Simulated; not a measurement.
# Rh5Sr2B4, a composed functional: a self-consistent calculation at fixed positions

Program: an electronic-structure code (development build), plane waves with its own PAW datasets. The cell is a slab in vacuum. It was generated, and needn't be a real material.

## Input

Lengths are in Å, energies in eV and positions fractional. Keys for the starting density, mixing and convergence are left out.

```yaml
crystal:
  lattice:
    - [5.539354, 0.0, 0.0]
    - [2.813677, -4.988626, 0.0]
    - [0.0, 0.0, 15.520689]
  atoms:
    - { symbol: Rh, position: [0.401377, 0.525846, 0.128432] }
    - { symbol: Rh, position: [0.912293, 0.52007, 0.136809] }
    - { symbol: Rh, position: [0.92592, 0.50536, 0.327966] }
    - { symbol: Rh, position: [0.425365, 0.506339, 0.317268] }
    - { symbol: Rh, position: [0.908095, 0.017818, 0.334467] }
    - { symbol: Sr, position: [0.952104, 0.003175, 0.066174] }
    - { symbol: Sr, position: [0.411403, 0.02721, 0.214827] }
    - { symbol: B, position: [0.570791, 0.711572, 0.054339] }
    - { symbol: B, position: [0.239715, 0.316031, 0.051796] }
    - { symbol: B, position: [0.72962, 0.40411, 0.213367] }
    - { symbol: B, position: [0.134829, 0.618076, 0.219467] }
kpoints:
  mp_grid: { grid: [4, 4, 1], shift: [0.5, 0.0, 0.0] }
magnetization:
  spin_polarized: false
scf:
  occupations: { method: fermi_dirac }
  lower_state_search: "off"
hamiltonian:
  pseudopotentials: { kind: paw }
  xc: { exchange: slater, correlation: vwn5 }
basis:
  ecutwfc: 420
```

## Result

- Free energy: -38878.1863 eV per cell, -3534.3806 eV per atom (its zero depends on the PAW datasets)
- Energy extrapolated to zero smearing: -38878.0249 eV per cell
- Valence electrons: 117
- k-points at the start of the run: 8
- Spin: not polarised

Electrons near each atom are the smooth valence density's integral over a sphere (radii in Å: Rh 1.40, Sr 1.40, B 1.15). The spheres may overlap, only waves up to 11 Å⁻¹ are summed, and the values aren't ionic charges.

| Atom | Electrons |
|---|---|
| Rh 1 | 16.90 |
| Rh 2 | 16.98 |
| Rh 3 | 16.07 |
| Rh 4 | 16.25 |
| Rh 5 | 15.90 |
| Sr 6 | 8.11 |
| Sr 7 | 8.14 |
| B 8 | 2.56 |
| B 9 | 2.51 |
| B 10 | 3.12 |
| B 11 | 3.18 |

Long-wave Fourier components of the smooth valence density, as its integral over the cell times exp(-iG·r), in electrons:

| h k l | d, Å | Re | Im |
|---|---|---|---|
| 0 0 1 | 15.521 | 16.8 | -89.9 |
| 0 0 2 | 7.760 | -32.7 | -8.26 |
| 0 0 3 | 5.174 | 17.1 | -13.0 |
| 0 1 0 | 4.989 | -33.1 | 2.53 |
| 1 1 0 | 4.861 | 11.5 | 5.08 |
| 1 0 0 | 4.825 | 12.2 | 4.32 |
| 0 1 1 | 4.749 | -6.01 | 30.4 |
| 0 1 -1 | 4.749 | -9.26 | -24.9 |
| 1 1 1 | 4.639 | 1.35 | -9.99 |
| 1 1 -1 | 4.639 | -6.50 | 5.21 |
| 1 0 1 | 4.607 | -0.22 | -12.9 |
| 1 0 -1 | 4.607 | -6.94 | 2.97 |
| 0 1 2 | 4.196 | 16.5 | 11.9 |
| 0 1 -2 | 4.196 | 8.74 | -10.9 |

This state isn't known to be the ground state.
